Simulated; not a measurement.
# P2Cl2Ba4, a composed functional: a self-consistent calculation at fixed positions

Program: an electronic-structure code (development build), plane waves with its own PAW datasets. The cell is strained, with displaced atoms. It was generated, and needn't be a real material.

## Input

Lengths are in Å, energies in eV and positions fractional. Keys for the starting density, mixing and convergence are left out.

```yaml
crystal:
  lattice:
    - [6.981386, 4.040046, 0.002726]
    - [-2.313928, 4.017181, 0.015201]
    - [-2.330725, 1.358052, 7.607997]
  atoms:
    - { symbol: P, position: [0.243247, 0.296732, 0.540671] }
    - { symbol: P, position: [0.723688, 0.783417, 0.501203] }
    - { symbol: Cl, position: [0.979937, 0.056167, 0.974429] }
    - { symbol: Cl, position: [0.472987, 0.526918, 0.981217] }
    - { symbol: Ba, position: [0.096905, 0.586096, 0.752367] }
    - { symbol: Ba, position: [0.652147, 0.07936, 0.741529] }
    - { symbol: Ba, position: [0.364668, 0.903332, 0.273246] }
    - { symbol: Ba, position: [0.880823, 0.334278, 0.286999] }
kpoints:
  mp_grid: { grid: [3, 4, 3], shift: [0.5, 0.0, 0.0] }
magnetization:
  spin_polarized: false
scf:
  occupations: { method: cold, width: 0.152 }
  lower_state_search: "off"
hamiltonian:
  pseudopotentials: { kind: paw }
  xc: { exchange: { pbe: 0.31, slater: 0.69 }, correlation: pbe }
basis:
  ecutwfc: 420
```

## Result

- Free energy: -26697.9605 eV per cell, -3337.2451 eV per atom (its zero depends on the PAW datasets)
- Energy extrapolated to zero smearing: -26697.9605 eV per cell
- Valence electrons: 64
- k-points at the start of the run: 19
- Spin: not polarised

Electrons near each atom are the smooth valence density's integral over a sphere (radii in Å: P 1.39, Cl 1.28, Ba 1.40). The spheres may overlap, only waves up to 11 Å⁻¹ are summed, and the values aren't ionic charges.

| Atom | Electrons |
|---|---|
| P 1 | 4.28 |
| P 2 | 4.40 |
| Cl 3 | 6.21 |
| Cl 4 | 6.14 |
| Ba 5 | 7.41 |
| Ba 6 | 7.39 |
| Ba 7 | 7.33 |
| Ba 8 | 7.34 |

Long-wave Fourier components of the smooth valence density, as its integral over the cell times exp(-iG·r), in electrons:

| h k l | d, Å | Re | Im |
|---|---|---|---|
| 1 0 0 | 7.944 | 2.05 | 1.07 |
| 0 0 1 | 7.601 | 0.04 | 3.33 |
| 1 0 -1 | 6.040 | 1.54 | -2.71 |
| 1 0 1 | 5.070 | -0.95 | 0.52 |
| 0 1 1 | 4.442 | -1.26 | -2.05 |
| 0 1 0 | 4.426 | 1.38 | -2.31 |
| 2 0 0 | 3.972 | 3.16 | 2.03 |
| 1 -1 -1 | 3.959 | 8.37 | -0.49 |
| 1 1 0 | 3.958 | 1.42 | -0.41 |
| 2 0 -1 | 3.801 | -4.22 | 1.32 |
| 1 1 1 | 3.801 | -4.48 | -2.71 |
| 0 0 2 | 3.800 | -4.80 | 4.44 |
| 1 -1 0 | 3.781 | -4.99 | 8.35 |
| 1 0 -2 | 3.686 | -0.54 | -1.92 |

This state isn't known to be the ground state.
